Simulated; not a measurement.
# Ni4H4Nd2, PBEsol: a self-consistent calculation at fixed positions

Program: an electronic-structure code (development build), plane waves with its own PAW datasets. The cell is a known structure type with other elements put in, at an estimated volume. It was generated, and needn't be a real material.

## Input

Lengths are in Å, energies in eV and positions fractional. Keys for the starting density, mixing and convergence are left out.

```yaml
crystal:
  lattice:
    - [2.8695132, 2.36182989, 0.0]
    - [2.8695132, -2.36182989, 0.0]
    - [0.0, 0.0, -10.00356371]
  atoms:
    - { symbol: Ni, position: [0.2038, 0.2038, 0.0] }
    - { symbol: Ni, position: [0.7962, 0.7962, 0.5] }
    - { symbol: Ni, position: [0.7962, 0.7962, 0.0] }
    - { symbol: Ni, position: [0.2038, 0.2038, 0.5] }
    - { symbol: H, position: [0.3117, 0.6883, 0.432] }
    - { symbol: H, position: [0.6883, 0.3117, 0.932] }
    - { symbol: H, position: [0.6883, 0.3117, 0.568] }
    - { symbol: H, position: [0.3117, 0.6883, 0.068] }
    - { symbol: Nd, position: [0.2027, 0.7973, 0.75] }
    - { symbol: Nd, position: [0.7973, 0.2027, 0.25] }
kpoints:
  mp_grid: { grid: [5, 5, 2], shift: [0.5, 0.5, 0.0] }
magnetization:
  spin_polarized: false
scf:
  occupations: { method: fermi_dirac }
  lower_state_search: "off"
hamiltonian:
  pseudopotentials: { kind: paw }
  xc: pbesol
basis:
  ecutwfc: 420
```

## Result

- Free energy: -37750.4764 eV per cell, -3775.0476 eV per atom (its zero depends on the PAW datasets)
- Energy extrapolated to zero smearing: -37749.7599 eV per cell
- Valence electrons: 104
- k-points at the start of the run: 18
- Spin: not polarised

Electrons near each atom are the smooth valence density's integral over a sphere (radii in Å: Ni 1.38, H 0.66, Nd 1.40). The spheres may overlap, only waves up to 11 Å⁻¹ are summed, and the values aren't ionic charges.

| Atom | Electrons |
|---|---|
| Ni 1 | 17.70 |
| Ni 2 | 17.70 |
| Ni 3 | 17.70 |
| Ni 4 | 17.70 |
| H 5 | 0.54 |
| H 6 | 0.54 |
| H 7 | 0.54 |
| H 8 | 0.54 |
| Nd 9 | 11.51 |
| Nd 10 | 11.51 |

Long-wave Fourier components of the smooth valence density, as its integral over the cell times exp(-iG·r), in electrons:

| h k l | d, Å | Re | Im |
|---|---|---|---|
| 0 0 2 | 5.002 | 46.4 | 0.00 |
| 0 1 0 | 3.647 | 20.7 | 0.00 |
| 1 0 0 | 3.647 | 20.7 | 0.00 |
| 0 1 1 | 3.426 | -13.5 | 0.00 |
| 0 1 -1 | 3.426 | 13.5 | 0.00 |
| 1 0 1 | 3.426 | 13.5 | 0.00 |
| 1 0 -1 | 3.426 | -13.5 | 0.00 |
| 0 1 2 | 2.947 | 11.1 | 0.00 |
| 0 1 -2 | 2.947 | 11.1 | 0.00 |
| 1 0 2 | 2.947 | 11.1 | 0.00 |
| 1 0 -2 | 2.947 | 11.1 | 0.00 |
| 1 1 0 | 2.869 | -29.8 | 0.00 |
| 0 0 4 | 2.501 | 58.6 | 0.00 |
| 1 1 2 | 2.489 | -49.6 | 0.00 |

This state isn't known to be the ground state.
